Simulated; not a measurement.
# Rh5Si4La2, PBE with spin-orbit coupling: a self-consistent calculation at fixed positions

Program: an electronic-structure code (development build), plane waves with its own PAW datasets. The cell is a known structure type with other elements put in, then strained and with its atoms displaced. It was generated, and needn't be a real material.

## Input

Lengths are in Å, energies in eV and positions fractional. Keys for the starting density, mixing and convergence are left out.

```yaml
crystal:
  lattice:
    - [-6.021488, -0.004569, -0.098059]
    - [3.111585, 0.037514, 6.132926]
    - [3.014871, 5.324511, 0.079976]
  atoms:
    - { symbol: Rh, position: [0.246584, 0.497748, 0.497489] }
    - { symbol: Rh, position: [0.758803, 0.530658, 0.479509] }
    - { symbol: Si, position: [0.461014, 0.257708, 0.686887] }
    - { symbol: Si, position: [0.751777, 0.242788, 0.324603] }
    - { symbol: Si, position: [0.539166, 0.751737, 0.323193] }
    - { symbol: Si, position: [0.207267, 0.735107, 0.679107] }
    - { symbol: La, position: [0.122208, 0.264581, 0.991877] }
    - { symbol: La, position: [0.877299, 0.705539, 0.007555] }
    - { symbol: Rh, position: [0.024514, 0.97295, 0.519054] }
    - { symbol: Rh, position: [0.528625, 0.011021, 0.519753] }
    - { symbol: Rh, position: [0.514395, 0.990084, 0.03582] }
kpoints:
  mp_grid: { grid: [4, 3, 4], shift: [0.5, 0.5, 0.5] }
magnetization:
  noncollinear: true
  spin_orbit: true
scf:
  occupations: { method: gaussian, width: 0.1848 }
hamiltonian:
  pseudopotentials: { kind: paw_fr }
  xc: pbe
basis:
  ecutwfc: 420
```

## Result

- Free energy: -47085.3956 eV per cell, -4280.4905 eV per atom (its zero depends on the PAW datasets)
- Energy extrapolated to zero smearing: -47085.3142 eV per cell
- Valence electrons: 123
- k-points at the start of the run: 24
- Spin: spinor wavefunctions, with every site's spin moment under 0.01 μB

Electrons near each atom are the smooth valence density's integral over a sphere (radii in Å: Rh 1.40, Si 1.40, La 1.40). The spheres may overlap, only waves up to 11 Å⁻¹ are summed, and the values aren't ionic charges.

| Atom | Electrons |
|---|---|
| Rh 1 | 16.61 |
| Rh 2 | 16.76 |
| Si 3 | 3.85 |
| Si 4 | 4.28 |
| Si 5 | 4.51 |
| Si 6 | 4.33 |
| La 7 | 8.16 |
| La 8 | 8.19 |
| Rh 9 | 16.64 |
| Rh 10 | 16.64 |
| Rh 11 | 16.77 |

Long-wave Fourier components of the smooth valence density, as its integral over the cell times exp(-iG·r), in electrons:

| h k l | d, Å | Re | Im |
|---|---|---|---|
| 0 1 0 | 6.081 | 11.8 | 4.86 |
| 0 0 1 | 5.322 | -33.0 | -1.70 |
| 1 -1 -1 | 4.875 | -8.89 | 1.04 |
| 1 -1 0 | 4.850 | -8.57 | -1.67 |
| 1 0 0 | 4.770 | -6.79 | 1.72 |
| 1 0 -1 | 4.755 | -10.7 | -2.59 |
| 0 1 1 | 4.028 | 11.6 | -1.32 |
| 0 1 -1 | 3.982 | 9.59 | -4.80 |
| 1 -2 -1 | 3.261 | -14.1 | 6.83 |
| 1 -2 0 | 3.242 | -22.2 | -1.46 |
| 1 1 0 | 3.171 | -19.2 | 3.48 |
| 1 1 -1 | 3.155 | -12.1 | -6.83 |
| 0 2 0 | 3.041 | 40.7 | -1.95 |
| 2 -1 -1 | 3.010 | -19.5 | 5.69 |

This state isn't known to be the ground state.
